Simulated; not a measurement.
# Mg2Sn4O8, PBE: a self-consistent calculation at fixed positions

Program: an electronic-structure code (development build), plane waves with its own PAW datasets. The cell is a known structure type with other elements put in, then strained and with its atoms displaced. It was generated, and needn't be a real material.

## Input

Lengths are in Å, energies in eV and positions fractional. Keys for the starting density, mixing and convergence are left out.

```yaml
crystal:
  lattice:
    - [-0.002163, 4.702148, 4.715569]
    - [4.70491, -0.016655, 4.730061]
    - [4.705676, 4.717407, -0.017422]
  atoms:
    - { symbol: Mg, position: [0.116173, 0.120275, 0.12878] }
    - { symbol: Mg, position: [0.864703, 0.883426, 0.864835] }
    - { symbol: Sn, position: [0.489425, 0.4834, 0.51537] }
    - { symbol: Sn, position: [0.007421, 0.501308, 0.485756] }
    - { symbol: Sn, position: [0.482413, 0.499338, 0.001653] }
    - { symbol: Sn, position: [0.510643, 0.006309, 0.483871] }
    - { symbol: O, position: [0.260576, 0.269732, 0.257451] }
    - { symbol: O, position: [0.278318, 0.74067, 0.747906] }
    - { symbol: O, position: [0.259939, 0.244748, 0.729496] }
    - { symbol: O, position: [0.738555, 0.28256, 0.742176] }
    - { symbol: O, position: [0.725702, 0.26455, 0.251361] }
    - { symbol: O, position: [0.744581, 0.74539, 0.725512] }
    - { symbol: O, position: [0.25351, 0.723327, 0.266167] }
    - { symbol: O, position: [0.72637, 0.734773, 0.279029] }
kpoints:
  mp_grid: { grid: [4, 4, 4], shift: [0.5, 0.5, 0.0] }
magnetization:
  spin_polarized: false
scf:
  occupations: { method: gaussian, width: 0.0865 }
hamiltonian:
  pseudopotentials: { kind: paw }
  xc: pbe
basis:
  ecutwfc: 420
```

## Result

- Free energy: -32484.3311 eV per cell, -2320.3094 eV per atom (its zero depends on the PAW datasets)
- Energy extrapolated to zero smearing: -32484.3182 eV per cell
- Valence electrons: 124
- k-points at the start of the run: 32
- Spin: not polarised

Electrons near each atom are the smooth valence density's integral over a sphere (radii in Å: Mg 1.40, Sn 1.40, O 0.95). The spheres may overlap, only waves up to 11 Å⁻¹ are summed, and the values aren't ionic charges.

| Atom | Electrons |
|---|---|
| Mg 1 | 8.94 |
| Mg 2 | 8.90 |
| Sn 3 | 12.22 |
| Sn 4 | 12.23 |
| Sn 5 | 12.25 |
| Sn 6 | 12.21 |
| O 7 | 5.66 |
| O 8 | 5.61 |
| O 9 | 5.62 |
| O 10 | 5.62 |
| O 11 | 5.63 |
| O 12 | 5.60 |
| O 13 | 5.63 |
| O 14 | 5.60 |

Long-wave Fourier components of the smooth valence density, as its integral over the cell times exp(-iG·r), in electrons:

| h k l | d, Å | Re | Im |
|---|---|---|---|
| 0 0 1 | 5.461 | -14.8 | -0.91 |
| 0 1 0 | 5.460 | -14.2 | -1.62 |
| 1 0 0 | 5.438 | -14.7 | -1.04 |
| 1 1 1 | 5.435 | 14.8 | -0.26 |
| 1 1 0 | 4.731 | 0.58 | 4.07 |
| 1 0 1 | 4.718 | -0.62 | -1.85 |
| 0 1 1 | 4.706 | 0.02 | 0.37 |
| 0 1 -1 | 3.352 | 15.0 | -0.54 |
| 1 0 -1 | 3.338 | 15.0 | 0.00 |
| 1 2 1 | 3.336 | -15.4 | -2.72 |
| 1 -1 0 | 3.333 | 15.1 | 1.88 |
| 1 1 2 | 3.332 | -15.2 | -1.04 |
| 2 1 1 | 3.330 | -15.0 | -3.84 |
| 1 1 -1 | 2.857 | 25.6 | -3.21 |

This state isn't known to be the ground state.
